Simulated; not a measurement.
# PrNi2Si2, PBE: a self-consistent calculation at fixed positions

Program: an electronic-structure code (development build), plane waves with its own PAW datasets. The cell matches entry 1537830 of the Crystallography Open Database, at 0.965 times its volume per atom.

## Input

Lengths are in Å, energies in eV and positions fractional. Keys for the starting density, mixing and convergence are left out.

```yaml
crystal:
  lattice:
    - [-1.99750696, 1.99750696, 4.75241638]
    - [1.99750696, -1.99750696, 4.75241638]
    - [1.99750696, 1.99750696, -4.75241638]
  atoms:
    - { symbol: Pr, position: [0.0, 0.0, 0.0] }
    - { symbol: Ni, position: [0.75, 0.25, 0.5] }
    - { symbol: Ni, position: [0.25, 0.75, 0.5] }
    - { symbol: Si, position: [0.371, 0.371, 0.0] }
    - { symbol: Si, position: [0.629, 0.629, 0.0] }
kpoints:
  mp_grid: { grid: [5, 5, 6], shift: [0.0, 0.0, 0.5] }
magnetization:
  spin_polarized: true
scf:
  occupations: { method: fermi_dirac }
hamiltonian:
  pseudopotentials: { kind: paw }
  xc: pbe
basis:
  ecutwfc: 420
```

## Result

- Free energy: -19889.6316 eV per cell, -3977.9263 eV per atom (its zero depends on the PAW datasets)
- Energy extrapolated to zero smearing: -19889.5071 eV per cell
- Valence electrons: 57
- k-points at the start of the run: 45
- Spin: collinear
- Total spin moment of the cell: about 1.9 μB

Electrons near each atom are the smooth valence density's integral over a sphere (radii in Å: Pr 1.40, Ni 1.38, Si 1.40). The spheres may overlap, only waves up to 11 Å⁻¹ are summed, and the values aren't ionic charges. The spin moments are the program's own, from other spheres that don't overlap.

| Atom | Electrons | Spin moment, μB |
|---|---|---|
| Pr 1 | 10.51 | 1.87 |
| Ni 2 | 18.00 | -0.02 |
| Ni 3 | 18.00 | -0.02 |
| Si 4 | 3.76 | -0.01 |
| Si 5 | 3.76 | -0.01 |

Long-wave Fourier components of the smooth valence density, as its integral over the cell times exp(-iG·r), in electrons:

| h k l | d, Å | Re | Im |
|---|---|---|---|
| 1 1 -1 | 4.752 | -23.2 | 0.00 |
| 0 1 0 | 3.683 | 4.81 | 0.00 |
| 0 1 -1 | 3.683 | 4.81 | 0.00 |
| 1 0 0 | 3.683 | 4.81 | 0.00 |
| 1 0 -1 | 3.683 | 4.81 | 0.00 |
| 0 0 1 | 2.825 | -19.6 | 0.00 |
| 1 -1 0 | 2.825 | -19.6 | 0.00 |
| 1 2 -2 | 2.482 | 4.85 | 0.00 |
| 1 2 -1 | 2.482 | 4.85 | 0.00 |
| 2 1 -2 | 2.482 | 4.85 | 0.00 |
| 2 1 -1 | 2.482 | 4.85 | 0.00 |
| 0 2 -1 | 2.428 | 28.0 | 0.00 |
| 1 1 0 | 2.428 | 28.0 | 0.00 |
| 1 1 -2 | 2.428 | 28.0 | 0.00 |

This state isn't known to be the ground state. An open f shell has many self-consistent states, and a run often ends in a higher one.
